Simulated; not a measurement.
# BrAs2Tb4, PBE: a self-consistent calculation at fixed positions

Program: an electronic-structure code (development build), plane waves with its own PAW datasets. The cell is a known structure type with other elements put in, at an estimated volume. It was generated, and needn't be a real material.

## Input

Lengths are in Å, energies in eV and positions fractional. Keys for the starting density, mixing and convergence are left out.

```yaml
crystal:
  lattice:
    - [0.0, 4.77404054, 0.0]
    - [4.77404054, 0.0, 0.0]
    - [2.38702077, 2.38702077, -8.06563251]
  atoms:
    - { symbol: Br, position: [0.5, 0.5, 0.0] }
    - { symbol: As, position: [0.1356, 0.1356, 0.7288] }
    - { symbol: As, position: [0.8644, 0.8644, 0.2712] }
    - { symbol: Tb, position: [0.3261, 0.3261, 0.3478] }
    - { symbol: Tb, position: [0.6739, 0.6739, 0.6522] }
    - { symbol: Tb, position: [0.5, 0.0, 0.0] }
    - { symbol: Tb, position: [0.0, 0.5, 0.0] }
kpoints:
  mp_grid: { grid: [4, 4, 3], shift: [0.0, 0.0, 0.0] }
magnetization:
  spin_polarized: true
scf:
  occupations: { method: fermi_dirac }
hamiltonian:
  pseudopotentials: { kind: paw }
  xc: pbe
basis:
  ecutwfc: 420
```

## Result

- Free energy: -52273.5412 eV per cell, -7467.6487 eV per atom (its zero depends on the PAW datasets)
- Energy extrapolated to zero smearing: -52273.1384 eV per cell
- Valence electrons: 113
- k-points at the start of the run: 26 (the crystal's symmetry wasn't imposed)
- Spin: collinear
- Total spin moment of the cell: about -11.9 μB

Electrons near each atom are the smooth valence density's integral over a sphere (radii in Å: Br 1.40, As 1.40, Tb 1.40). The spheres may overlap, only waves up to 11 Å⁻¹ are summed, and the values aren't ionic charges. The spin moments are the program's own, from other spheres that don't overlap.

| Atom | Electrons | Spin moment, μB |
|---|---|---|
| Br 1 | 7.10 | 0.00 |
| As 2 | 13.96 | 0.04 |
| As 3 | 13.96 | 0.04 |
| Tb 4 | 16.71 | -5.69 |
| Tb 5 | 16.71 | -5.69 |
| Tb 6 | 17.24 | -5.70 |
| Tb 7 | 17.23 | 5.69 |

Long-wave Fourier components of the smooth valence density, as its integral over the cell times exp(-iG·r), in electrons:

| h k l | d, Å | Re | Im |
|---|---|---|---|
| 0 0 1 | 8.066 | 17.3 | 0.00 |
| 0 1 1 | 4.578 | -1.93 | 0.00 |
| 1 0 1 | 4.578 | -1.92 | 0.00 |
| 0 1 0 | 4.578 | -1.93 | 0.00 |
| 1 0 0 | 4.578 | -1.92 | 0.00 |
| 0 1 2 | 3.570 | 3.32 | 0.00 |
| 1 0 2 | 3.570 | 3.31 | 0.00 |
| 0 1 -1 | 3.570 | 3.32 | 0.00 |
| 1 0 -1 | 3.570 | 3.31 | 0.00 |
| 1 -1 0 | 3.376 | 25.1 | 0.00 |
| 1 1 1 | 3.376 | 25.1 | 0.00 |
| 1 1 2 | 3.114 | -37.3 | 0.00 |
| 1 -1 1 | 3.114 | -37.3 | 0.00 |
| 1 -1 -1 | 3.114 | -37.3 | 0.00 |

This state isn't known to be the ground state. An open f shell has many self-consistent states, and a run often ends in a higher one.
